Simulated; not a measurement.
# Co2MoB4, a composed functional: a self-consistent calculation at fixed positions

Program: an electronic-structure code (development build), plane waves with its own PAW datasets. The cell is a slab in vacuum. It was generated, and needn't be a real material.

## Input

Lengths are in Å, energies in eV and positions fractional. Keys for the starting density, mixing and convergence are left out.

```yaml
crystal:
  lattice:
    - [2.961242, 0.0, 0.0]
    - [-1.551575, 6.160206, 0.0]
    - [0.0, 0.0, 19.2602232]
  atoms:
    - { symbol: Co, position: [0.21087, 0.443127, 0.5075211] }
    - { symbol: Co, position: [0.841693, 0.77647, 0.55867594] }
    - { symbol: Mo, position: [0.50551, 0.110655, 0.53375268] }
    - { symbol: B, position: [0.373364, 0.813593, 0.47159539] }
    - { symbol: B, position: [0.631743, 0.270725, 0.44132407] }
    - { symbol: B, position: [0.939897, 0.937224, 0.47236006] }
    - { symbol: B, position: [0.060634, 0.14553, 0.44814254] }
kpoints:
  mp_grid: { grid: [6, 3, 1], shift: [0.5, 0.0, 0.0] }
magnetization:
  spin_polarized: false
scf:
  occupations: { method: cold, width: 0.2012 }
  lower_state_search: "off"
hamiltonian:
  pseudopotentials: { kind: paw }
  xc: { exchange: { rpbe: 0.32, pbe: 0.68 }, correlation: vwn5 }
efield:
  axis: 3
  dipole_correction: true
basis:
  ecutwfc: 420
```

## Result

- Free energy: -15953.0777 eV per cell, -2279.0111 eV per atom (its zero depends on the PAW datasets)
- Energy extrapolated to zero smearing: -15953.0782 eV per cell
- Valence electrons: 60
- k-points at the start of the run: 9
- Spin: not polarised

Electrons near each atom are the smooth valence density's integral over a sphere (radii in Å: Co 1.39, Mo 1.40, B 1.15). The spheres may overlap, only waves up to 11 Å⁻¹ are summed, and the values aren't ionic charges.

| Atom | Electrons |
|---|---|
| Co 1 | 16.73 |
| Co 2 | 16.78 |
| Mo 3 | 13.30 |
| B 4 | 3.13 |
| B 5 | 3.22 |
| B 6 | 4.20 |
| B 7 | 3.95 |

Long-wave Fourier components of the smooth valence density, as its integral over the cell times exp(-iG·r), in electrons:

| h k l | d, Å | Re | Im |
|---|---|---|---|
| 0 0 1 | 19.260 | -57.3 | 6.69 |
| 0 0 2 | 9.630 | 49.9 | -12.4 |
| 0 0 3 | 6.420 | -39.4 | 16.5 |
| 0 1 0 | 6.160 | 1.59 | 1.13 |
| 0 1 1 | 5.867 | -5.61 | 0.64 |
| 0 1 -1 | 5.867 | 3.60 | -1.75 |
| 0 1 2 | 5.189 | 7.58 | -3.23 |
| 0 1 -2 | 5.189 | -8.83 | 1.07 |
| 0 0 4 | 4.815 | 27.6 | -18.6 |
| 0 1 3 | 4.445 | -7.12 | 6.20 |
| 0 1 -3 | 4.445 | 13.0 | 0.78 |
| 0 0 5 | 3.852 | -16.6 | 18.6 |
| 0 1 4 | 3.794 | 4.41 | -9.05 |
| 0 1 -4 | 3.794 | -15.5 | -3.46 |

This state isn't known to be the ground state.
